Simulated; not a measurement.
# TiAu2, PBE: a self-consistent calculation at fixed positions

Program: an electronic-structure code (development build), plane waves with its own PAW datasets. The cell is a known structure type with other elements put in, at an estimated volume. It was generated, and needn't be a real material.

## Input

Lengths are in Å, energies in eV and positions fractional. Keys for the starting density, mixing and convergence are left out.

```yaml
crystal:
  lattice:
    - [0.0, 2.754021, 2.754021]
    - [2.754021, 0.0, 2.754021]
    - [2.754021, 2.754021, 0.0]
  atoms:
    - { symbol: Ti, position: [0.0, 0.0, 0.0] }
    - { symbol: Au, position: [0.25, 0.25, 0.25] }
    - { symbol: Au, position: [0.75, 0.75, 0.75] }
kpoints:
  mp_grid: { grid: [6, 6, 6], shift: [0.0, 0.0, 0.0] }
magnetization:
  spin_polarized: false
scf:
  occupations: { method: fermi_dirac }
  lower_state_search: "off"
hamiltonian:
  pseudopotentials: { kind: paw }
  xc: pbe
basis:
  ecutwfc: 420
```

## Result

- Free energy: -28794.5231 eV per cell, -9598.1744 eV per atom (its zero depends on the PAW datasets)
- Energy extrapolated to zero smearing: -28794.4842 eV per cell
- Valence electrons: 50
- k-points at the start of the run: 16
- Spin: not polarised

Electrons near each atom are the smooth valence density's integral over a sphere (radii in Å: Ti 1.40, Au 1.40). The spheres may overlap, only waves up to 11 Å⁻¹ are summed, and the values aren't ionic charges.

| Atom | Electrons |
|---|---|
| Ti 1 | 12.42 |
| Au 2 | 18.59 |
| Au 3 | 18.59 |

Long-wave Fourier components of the smooth valence density, as its integral over the cell times exp(-iG·r), in electrons:

| h k l | d, Å | Re | Im |
|---|---|---|---|
| 0 1 0 | 3.180 | 7.69 | 0.00 |
| 1 0 0 | 3.180 | 7.69 | 0.00 |
| 0 0 1 | 3.180 | 7.69 | 0.00 |
| 1 1 1 | 3.180 | 7.69 | 0.00 |
| 0 1 1 | 2.754 | -14.7 | 0.00 |
| 1 0 1 | 2.754 | -14.7 | 0.00 |
| 1 1 0 | 2.754 | -14.7 | 0.00 |
| 0 1 -1 | 1.947 | 18.1 | 0.00 |
| 1 0 -1 | 1.947 | 18.1 | 0.00 |
| 1 1 2 | 1.947 | 18.1 | 0.00 |
| 1 2 1 | 1.947 | 18.1 | 0.00 |
| 1 -1 0 | 1.947 | 18.1 | 0.00 |
| 2 1 1 | 1.947 | 18.1 | 0.00 |
| 0 1 2 | 1.661 | 3.58 | 0.00 |

This state isn't known to be the ground state.
